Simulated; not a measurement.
# TeLa, PBEsol: a self-consistent calculation at fixed positions

Program: an electronic-structure code (development build), plane waves with its own PAW datasets. The cell is a known structure type with other elements put in, then strained and with its atoms displaced. It was generated, and needn't be a real material.

## Input

Lengths are in Å, energies in eV and positions fractional. Keys for the starting density, mixing and convergence are left out.

```yaml
crystal:
  lattice:
    - [0.093957, 3.191432, 3.204694]
    - [3.200947, 0.05441, 3.244242]
    - [3.301935, 3.331969, -0.046579]
  atoms:
    - { symbol: Te, position: [0.452712, 0.510711, 0.49046] }
    - { symbol: La, position: [0.051131, 0.021384, 0.95057] }
kpoints:
  mp_grid: { grid: [5, 5, 5], shift: [0.0, 0.0, 0.5] }
magnetization:
  spin_polarized: false
scf:
  occupations: { method: fermi_dirac }
  lower_state_search: "off"
hamiltonian:
  pseudopotentials: { kind: paw }
  xc: pbesol
basis:
  ecutwfc: 420
```

## Result

- Free energy: -13065.5739 eV per cell, -6532.7869 eV per atom (its zero depends on the PAW datasets)
- Energy extrapolated to zero smearing: -13065.5452 eV per cell
- Valence electrons: 27
- k-points at the start of the run: 63
- Spin: not polarised

Electrons near each atom are the smooth valence density's integral over a sphere (radii in Å: Te 1.40, La 1.40). The spheres may overlap, only waves up to 11 Å⁻¹ are summed, and the values aren't ionic charges.

| Atom | Electrons |
|---|---|
| Te 1 | 14.29 |
| La 2 | 8.25 |

Long-wave Fourier components of the smooth valence density, as its integral over the cell times exp(-iG·r), in electrons:

| h k l | d, Å | Re | Im |
|---|---|---|---|
| 0 0 1 | 3.839 | -5.94 | 1.06 |
| 1 1 1 | 3.767 | -5.26 | -4.03 |
| 0 1 0 | 3.681 | -5.70 | 0.02 |
| 1 0 0 | 3.622 | -5.43 | -4.89 |
| 1 1 0 | 3.247 | 13.8 | 0.29 |
| 1 0 1 | 3.229 | 13.8 | 3.44 |
| 0 1 1 | 3.200 | 14.3 | 0.70 |
| 1 1 2 | 2.345 | 9.21 | 2.89 |
| 0 1 -1 | 2.321 | 9.20 | -1.89 |
| 1 0 -1 | 2.280 | 8.63 | 0.37 |
| 1 2 1 | 2.278 | 8.96 | 0.96 |
| 2 1 1 | 2.260 | 7.73 | 2.92 |
| 1 -1 0 | 2.207 | 8.33 | 2.05 |
| 1 0 2 | 1.995 | -4.03 | -1.91 |

This state isn't known to be the ground state.
